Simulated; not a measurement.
# As2Fe2Li2, r2SCAN: a self-consistent calculation at fixed positions

Program: an electronic-structure code (development build), plane waves with its own PAW datasets. The cell matches entry 4501852 of the Crystallography Open Database, at 1.025 times its volume per atom.

## Input

Lengths are in Å, energies in eV and positions fractional. Keys for the starting density, mixing and convergence are left out.

```yaml
crystal:
  lattice:
    - [3.798781, 0.0, 0.0]
    - [0.0, 3.798781, 0.0]
    - [0.0, 0.0, 6.367026]
  atoms:
    - { symbol: As, position: [0.25, 0.25, 0.23626] }
    - { symbol: As, position: [0.75, 0.75, 0.76374] }
    - { symbol: Fe, position: [0.75, 0.25, 0.0] }
    - { symbol: Fe, position: [0.25, 0.75, 0.0] }
    - { symbol: Li, position: [0.25, 0.25, 0.655] }
    - { symbol: Li, position: [0.75, 0.75, 0.345] }
kpoints:
  mp_grid: { grid: [5, 5, 3], shift: [0.0, 0.0, 0.5] }
magnetization:
  spin_polarized: false
scf:
  occupations: { method: cold, width: 0.0914 }
  lower_state_search: "off"
hamiltonian:
  pseudopotentials: { kind: paw }
  xc: r2scan
basis:
  ecutwfc: 500
```

## Result

- Free energy: -19112.6348 eV per cell, -3185.4391 eV per atom (its zero depends on the PAW datasets)
- Energy extrapolated to zero smearing: -19112.6362 eV per cell
- Valence electrons: 68
- k-points at the start of the run: 12
- Spin: not polarised

Electrons near each atom are the smooth valence density's integral over a sphere (radii in Å: As 1.40, Fe 1.40, Li 1.40). The spheres may overlap, only waves up to 11 Å⁻¹ are summed, and the values aren't ionic charges.

| Atom | Electrons |
|---|---|
| As 1 | 14.33 |
| As 2 | 14.33 |
| Fe 3 | 15.89 |
| Fe 4 | 15.89 |
| Li 5 | 2.71 |
| Li 6 | 2.71 |

Long-wave Fourier components of the smooth valence density, as its integral over the cell times exp(-iG·r), in electrons:

| h k l | d, Å | Re | Im |
|---|---|---|---|
| 0 0 1 | 6.367 | 29.0 | 0.00 |
| 0 1 1 | 3.262 | -18.0 | 0.00 |
| 0 1 -1 | 3.262 | 18.0 | 0.00 |
| 1 0 1 | 3.262 | -18.0 | 0.00 |
| 1 0 -1 | 3.262 | 18.0 | 0.00 |
| 0 0 2 | 3.183 | 1.63 | 0.00 |
| 1 1 0 | 2.686 | -0.76 | 0.00 |
| 1 -1 0 | 2.686 | 0.76 | 0.00 |
| 1 1 1 | 2.475 | 20.6 | 0.00 |
| 1 1 -1 | 2.475 | 20.6 | 0.00 |
| 1 -1 1 | 2.475 | -20.6 | 0.00 |
| 1 -1 -1 | 2.475 | -20.6 | 0.00 |
| 0 1 2 | 2.440 | -5.95 | 0.00 |
| 0 1 -2 | 2.440 | 5.95 | 0.00 |

This state isn't known to be the ground state.
